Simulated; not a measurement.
# F6KTl2P, BLYP: a self-consistent calculation at fixed positions

Program: an electronic-structure code (development build), plane waves with its own PAW datasets. The cell is a known structure type with other elements put in, at an estimated volume. It was generated, and needn't be a real material.

## Input

Lengths are in Å, energies in eV and positions fractional. Keys for the starting density, mixing and convergence are left out.

```yaml
crystal:
  lattice:
    - [0.0, 4.491032, 4.491032]
    - [4.491032, 0.0, 4.491032]
    - [4.491032, 4.491032, 0.0]
  atoms:
    - { symbol: F, position: [0.773, 0.227, 0.227] }
    - { symbol: F, position: [0.227, 0.773, 0.227] }
    - { symbol: F, position: [0.227, 0.773, 0.773] }
    - { symbol: F, position: [0.773, 0.227, 0.773] }
    - { symbol: F, position: [0.227, 0.227, 0.773] }
    - { symbol: F, position: [0.773, 0.773, 0.227] }
    - { symbol: K, position: [0.5, 0.5, 0.5] }
    - { symbol: Tl, position: [0.25, 0.25, 0.25] }
    - { symbol: Tl, position: [0.75, 0.75, 0.75] }
    - { symbol: P, position: [0.0, 0.0, 0.0] }
kpoints:
  mp_grid: { grid: [4, 4, 4], shift: [0.0, 0.0, 0.0] }
magnetization:
  spin_polarized: false
scf:
  occupations: { method: fermi_dirac, width: 0.0136 }
  lower_state_search: "off"
hamiltonian:
  pseudopotentials: { kind: paw }
  xc: blyp
basis:
  ecutwfc: 420
```

## Result

- Free energy: -30116.1354 eV per cell, -3011.6135 eV per atom (its zero depends on the PAW datasets)
- Energy extrapolated to zero smearing: -30116.1354 eV per cell
- Valence electrons: 82
- k-points at the start of the run: 8
- Spin: not polarised

Electrons near each atom are the smooth valence density's integral over a sphere (radii in Å: F 0.96, K 1.40, Tl 1.40, P 1.39). The spheres may overlap, only waves up to 11 Å⁻¹ are summed, and the values aren't ionic charges.

| Atom | Electrons |
|---|---|
| F 1 | 6.66 |
| F 2 | 6.66 |
| F 3 | 6.66 |
| F 4 | 6.66 |
| F 5 | 6.66 |
| F 6 | 6.66 |
| K 7 | 7.97 |
| Tl 8 | 11.07 |
| Tl 9 | 11.07 |
| P 10 | 4.32 |

Long-wave Fourier components of the smooth valence density, as its integral over the cell times exp(-iG·r), in electrons:

| h k l | d, Å | Re | Im |
|---|---|---|---|
| 0 0 1 | 5.186 | 1.70 | 0.00 |
| 0 1 0 | 5.186 | 1.70 | 0.00 |
| 1 0 0 | 5.186 | 1.70 | 0.00 |
| 1 1 1 | 5.186 | 1.70 | 0.00 |
| 0 1 1 | 4.491 | 3.93 | 0.00 |
| 1 0 1 | 4.491 | 3.93 | 0.00 |
| 1 1 0 | 4.491 | 3.93 | 0.00 |
| 0 1 -1 | 3.176 | 11.2 | 0.00 |
| 1 0 -1 | 3.176 | 11.2 | 0.00 |
| 1 1 2 | 3.176 | 11.2 | 0.00 |
| 1 -1 0 | 3.176 | 11.2 | 0.00 |
| 1 2 1 | 3.176 | 11.2 | 0.00 |
| 2 1 1 | 3.176 | 11.2 | 0.00 |
| 0 1 2 | 2.708 | -4.80 | 0.00 |

This state isn't known to be the ground state.
